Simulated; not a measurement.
# Cu2Ge2La, PBE0: a self-consistent calculation at fixed positions

Program: an electronic-structure code (development build), plane waves with its own PAW datasets. The cell is a known structure type with other elements put in, at an estimated volume. It was generated, and needn't be a real material.

## Input

Lengths are in Å, energies in eV and positions fractional. Keys for the starting density, mixing and convergence are left out.

```yaml
crystal:
  lattice:
    - [0.0, 4.22328, 0.0]
    - [4.22328, 0.0, 0.0]
    - [2.11164, 2.11164, -5.027715]
  atoms:
    - { symbol: Cu, position: [0.75, 0.25, 0.5], spin: 1.0 }
    - { symbol: Cu, position: [0.25, 0.75, 0.5], spin: -1.0 }
    - { symbol: Ge, position: [0.379, 0.379, 0.242] }
    - { symbol: Ge, position: [0.621, 0.621, 0.758] }
    - { symbol: La, position: [0.0, 0.0, 0.0] }
kpoints:
  mp_grid: { grid: [3, 3, 2], shift: [0, 0, 0] }
magnetization:
  spin_polarized: true
scf:
  occupations: { method: cold, width: 0.0131 }
hamiltonian:
  pseudopotentials: { kind: paw }
  xc: pbe0
basis:
  ecutwfc: 420
```

## Result

The hybrid ran on the mesh above. Its free energy and density were then corrected to a 5×5×4 mesh, by adding the change that a PBE run showed between the two meshes.

- Free energy: -28096.7964 eV per cell, -5619.3593 eV per atom (its zero depends on the PAW datasets)
- Valence electrons: 77
- Spin: collinear
- Total spin moment of the cell: about 0.0 μB

Electrons near each atom are the smooth valence density's integral over a sphere (radii in Å: Cu 1.40, Ge 1.40, La 1.40). The spheres may overlap, only waves up to 11 Å⁻¹ are summed, and the values aren't ionic charges. The spin moments are the program's own, from other spheres that don't overlap.

| Atom | Electrons | Spin moment, μB |
|---|---|---|
| Cu 1 | 18.82 | -0.01 |
| Cu 2 | 18.82 | -0.01 |
| Ge 3 | 13.26 | -0.01 |
| Ge 4 | 13.26 | -0.01 |
| La 5 | 8.17 | -0.01 |

Long-wave Fourier components of the smooth valence density, as its integral over the cell times exp(-iG·r), in electrons:

| h k l | d, Å | Re | Im |
|---|---|---|---|
| 0 0 1 | 5.028 | -25.7 | 0.00 |
| 0 1 0 | 3.894 | -10.3 | 0.00 |
| 0 1 1 | 3.894 | -10.3 | 0.00 |
| 1 0 0 | 3.894 | -10.2 | 0.00 |
| 1 0 1 | 3.894 | -10.2 | 0.00 |
| 1 1 1 | 2.986 | -6.06 | 0.00 |
| 1 -1 0 | 2.986 | -6.05 | 0.00 |
| 0 1 2 | 2.625 | 14.7 | 0.00 |
| 0 1 -1 | 2.625 | 14.7 | 0.00 |
| 1 0 2 | 2.625 | 14.7 | 0.00 |
| 1 0 -1 | 2.625 | 14.7 | 0.00 |
| 1 1 0 | 2.567 | 30.8 | 0.00 |
| 1 1 2 | 2.567 | 30.8 | 0.00 |
| 1 -1 1 | 2.567 | 30.8 | 0.00 |

This state isn't known to be the ground state.
